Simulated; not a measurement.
# Mn2Cr2F10, a composed functional: a self-consistent calculation at fixed positions

Program: an electronic-structure code (development build), plane waves with its own PAW datasets. The cell is a slab in vacuum. It was generated, and needn't be a real material.

## Input

Lengths are in Å, energies in eV and positions fractional. Keys for the starting density, mixing and convergence are left out.

```yaml
crystal:
  lattice:
    - [5.348255, 0.0, 0.0]
    - [2.605915, -6.937862, 0.0]
    - [0.0, 0.0, 21.58470433]
  atoms:
    - { symbol: Mn, position: [0.627717, 0.849498, 0.50234913] }
    - { symbol: Mn, position: [0.576648, 0.357243, 0.51570633] }
    - { symbol: Cr, position: [0.00435, 0.006449, 0.3955864] }
    - { symbol: Cr, position: [0.007659, 0.505965, 0.39379738] }
    - { symbol: F, position: [0.946756, 0.778642, 0.4136553] }
    - { symbol: F, position: [0.269897, 0.436152, 0.60620262] }
    - { symbol: F, position: [0.789977, 0.101957, 0.46489348] }
    - { symbol: F, position: [0.753883, 0.531315, 0.45869949] }
    - { symbol: F, position: [0.435056, 0.105501, 0.55122039] }
    - { symbol: F, position: [0.463423, 0.682728, 0.56069517] }
    - { symbol: F, position: [0.886007, 0.29003, 0.57731104] }
    - { symbol: F, position: [0.271656, 0.435184, 0.45745199] }
    - { symbol: F, position: [0.319421, 0.927647, 0.4417927] }
    - { symbol: F, position: [0.943476, 0.779041, 0.56063272] }
kpoints:
  mp_grid: { grid: [4, 3, 1], shift: [0.0, 0.0, 0.0] }
magnetization:
  spin_polarized: false
scf:
  occupations: { method: fermi_dirac }
  lower_state_search: "off"
hamiltonian:
  pseudopotentials: { kind: paw }
  xc: { exchange: r2scan, correlation: pbe }
efield:
  axis: 3
  dipole_correction: true
  amplitude: 0.074
basis:
  ecutwfc: 500
```

## Result

- Free energy: -22650.4025 eV per cell, -1617.8859 eV per atom (its zero depends on the PAW datasets)
- Energy extrapolated to zero smearing: -22649.9436 eV per cell
- Valence electrons: 128
- k-points at the start of the run: 7
- Spin: not polarised

Electrons near each atom are the smooth valence density's integral over a sphere (radii in Å: Mn 1.40, Cr 1.40, F 0.96). The spheres may overlap, only waves up to 11 Å⁻¹ are summed, and the values aren't ionic charges.

| Atom | Electrons |
|---|---|
| Mn 1 | 13.94 |
| Mn 2 | 13.85 |
| Cr 3 | 13.67 |
| Cr 4 | 13.32 |
| F 5 | 6.80 |
| F 6 | 6.43 |
| F 7 | 6.75 |
| F 8 | 6.74 |
| F 9 | 6.59 |
| F 10 | 6.56 |
| F 11 | 6.53 |
| F 12 | 6.75 |
| F 13 | 6.76 |
| F 14 | 6.54 |

Long-wave Fourier components of the smooth valence density, as its integral over the cell times exp(-iG·r), in electrons:

| h k l | d, Å | Re | Im |
|---|---|---|---|
| 0 0 1 | 21.585 | -115 | -11.3 |
| 0 0 2 | 10.792 | 82.3 | 16.8 |
| 0 0 3 | 7.195 | -41.3 | -14.2 |
| 0 1 0 | 6.938 | -4.74 | 3.89 |
| 0 1 1 | 6.605 | 8.63 | -8.39 |
| 0 1 -1 | 6.605 | -1.62 | 1.09 |
| 0 1 2 | 5.836 | -8.84 | 10.2 |
| 0 1 -2 | 5.836 | 7.92 | -4.64 |
| 0 0 4 | 5.396 | 5.58 | 5.51 |
| 1 0 0 | 5.007 | 5.76 | 12.6 |
| 0 1 3 | 4.994 | 5.74 | -8.12 |
| 0 1 -3 | 4.994 | -11.3 | 5.81 |
| 1 1 0 | 4.974 | -2.24 | 10.5 |
| 1 0 1 | 4.877 | 1.55 | -31.5 |

This state isn't known to be the ground state.
